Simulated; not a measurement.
# CuEr, r2SCAN: a self-consistent calculation at fixed positions

Program: an electronic-structure code (development build), plane waves with its own PAW datasets. The cell is a known structure type with other elements put in, at an estimated volume. It was generated, and needn't be a real material.

## Input

Lengths are in Å, energies in eV and positions fractional. Keys for the starting density, mixing and convergence are left out.

```yaml
crystal:
  lattice:
    - [3.269606, 0.0, 0.0]
    - [0.0, 3.269606, 0.0]
    - [0.0, 0.0, 3.269606]
  atoms:
    - { symbol: Cu, position: [0.5, 0.5, 0.5] }
    - { symbol: Er, position: [0.0, 0.0, 0.0] }
kpoints:
  mp_grid: { grid: [6, 6, 6], shift: [0.5, 0.5, 0.5] }
magnetization:
  spin_polarized: false
scf:
  occupations: { method: fermi_dirac, width: 0.0102 }
  lower_state_search: standard
hamiltonian:
  pseudopotentials: { kind: paw }
  xc: r2scan
basis:
  ecutwfc: 500
```

## Result

- Free energy: -18727.9679 eV per cell, -9363.9839 eV per atom (its zero depends on the PAW datasets)
- Energy extrapolated to zero smearing: -18727.9639 eV per cell
- Valence electrons: 41
- k-points at the start of the run: 108 (the crystal's symmetry wasn't imposed)
- Spin: not polarised

Electrons near each atom are the smooth valence density's integral over a sphere (radii in Å: Cu 1.40, Er 1.40). The spheres may overlap, only waves up to 11 Å⁻¹ are summed, and the values aren't ionic charges.

| Atom | Electrons |
|---|---|
| Cu 1 | 18.65 |
| Er 2 | 20.20 |

Long-wave Fourier components of the smooth valence density, as its integral over the cell times exp(-iG·r), in electrons:

| h k l | d, Å | Re | Im |
|---|---|---|---|
| 0 0 1 | 3.270 | 0.15 | 0.00 |
| 0 1 0 | 3.270 | 0.15 | 0.00 |
| 1 0 0 | 3.270 | 0.15 | 0.00 |
| 0 1 1 | 2.312 | 24.5 | 0.00 |
| 0 1 -1 | 2.312 | 24.5 | 0.00 |
| 1 0 1 | 2.312 | 24.5 | 0.00 |
| 1 0 -1 | 2.312 | 24.5 | 0.00 |
| 1 1 0 | 2.312 | 24.5 | 0.00 |
| 1 -1 0 | 2.312 | 24.5 | 0.00 |
| 1 1 1 | 1.888 | -1.15 | 0.00 |
| 1 1 -1 | 1.888 | -1.15 | 0.00 |
| 1 -1 1 | 1.888 | -1.15 | 0.00 |
| 1 -1 -1 | 1.888 | -1.15 | 0.00 |
| 0 0 2 | 1.635 | 17.2 | 0.00 |

This state isn't known to be the ground state.
